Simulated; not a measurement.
# Ba2BiSbO6, r2SCAN: a self-consistent calculation at fixed positions

Program: an electronic-structure code (development build), plane waves with its own PAW datasets. The cell matches entry 2100573 of the Crystallography Open Database, at 1.015 times its volume per atom.

## Input

Lengths are in Å, energies in eV and positions fractional. Keys for the starting density, mixing and convergence are left out.

```yaml
crystal:
  lattice:
    - [-3.06500825, 3.02418743, 4.27509123]
    - [3.0327596, -3.02418743, 4.27509123]
    - [3.06500825, 3.02418743, -4.27509123]
  atoms:
    - { symbol: Ba, position: [0.2484, 0.7509, 0.5025] }
    - { symbol: Ba, position: [0.7516, 0.2491, 0.4975] }
    - { symbol: Bi, position: [0.0, 0.0, 0.0] }
    - { symbol: Sb, position: [0.5, 0.5, 0.0] }
    - { symbol: O, position: [0.2685, 0.3197, 0.0512] }
    - { symbol: O, position: [0.7315, 0.6803, 0.9488] }
    - { symbol: O, position: [0.23882, 0.24252, 0.5357] }
    - { symbol: O, position: [0.29318, 0.75748, 0.9963] }
    - { symbol: O, position: [0.76118, 0.75748, 0.4643] }
    - { symbol: O, position: [0.70682, 0.24252, 0.0037] }
kpoints:
  mp_grid: { grid: [4, 4, 4], shift: [0.0, 0.5, 0.0] }
magnetization:
  spin_polarized: false
scf:
  occupations: { method: fermi_dirac }
  lower_state_search: "off"
hamiltonian:
  pseudopotentials: { kind: paw }
  xc: r2scan
basis:
  ecutwfc: 500
```

## Result

- Free energy: -34257.3595 eV per cell, -3425.7360 eV per atom (its zero depends on the PAW datasets)
- Energy extrapolated to zero smearing: -34257.3595 eV per cell
- Valence electrons: 86
- k-points at the start of the run: 20
- Spin: not polarised

Electrons near each atom are the smooth valence density's integral over a sphere (radii in Å: Ba 1.40, Bi 1.40, Sb 1.40, O 0.95). The spheres may overlap, only waves up to 11 Å⁻¹ are summed, and the values aren't ionic charges.

| Atom | Electrons |
|---|---|
| Ba 1 | 7.35 |
| Ba 2 | 7.35 |
| Bi 3 | 12.69 |
| Sb 4 | 13.80 |
| O 5 | 5.73 |
| O 6 | 5.73 |
| O 7 | 5.72 |
| O 8 | 5.72 |
| O 9 | 5.72 |
| O 10 | 5.72 |

Long-wave Fourier components of the smooth valence density, as its integral over the cell times exp(-iG·r), in electrons:

| h k l | d, Å | Re | Im |
|---|---|---|---|
| 1 0 -1 | 4.973 | -4.92 | 0.00 |
| 0 1 0 | 4.956 | -3.99 | 0.00 |
| 0 1 -1 | 4.938 | -3.75 | 0.00 |
| 1 0 0 | 4.938 | -3.75 | 0.00 |
| 1 -1 0 | 4.294 | 20.5 | 0.00 |
| 0 0 1 | 4.294 | 20.5 | 0.00 |
| 1 1 -1 | 4.275 | 19.8 | 0.00 |
| 1 -1 -1 | 3.049 | 13.2 | 0.00 |
| 1 1 -2 | 3.034 | 15.3 | 0.00 |
| 2 0 -1 | 3.034 | 15.3 | 0.00 |
| 0 2 -1 | 3.026 | 15.3 | 0.00 |
| 1 1 0 | 3.026 | 15.3 | 0.00 |
| 1 -1 1 | 3.024 | 14.7 | 0.00 |
| 2 -1 -1 | 2.597 | 4.82 | 0.00 |

This state isn't known to be the ground state.
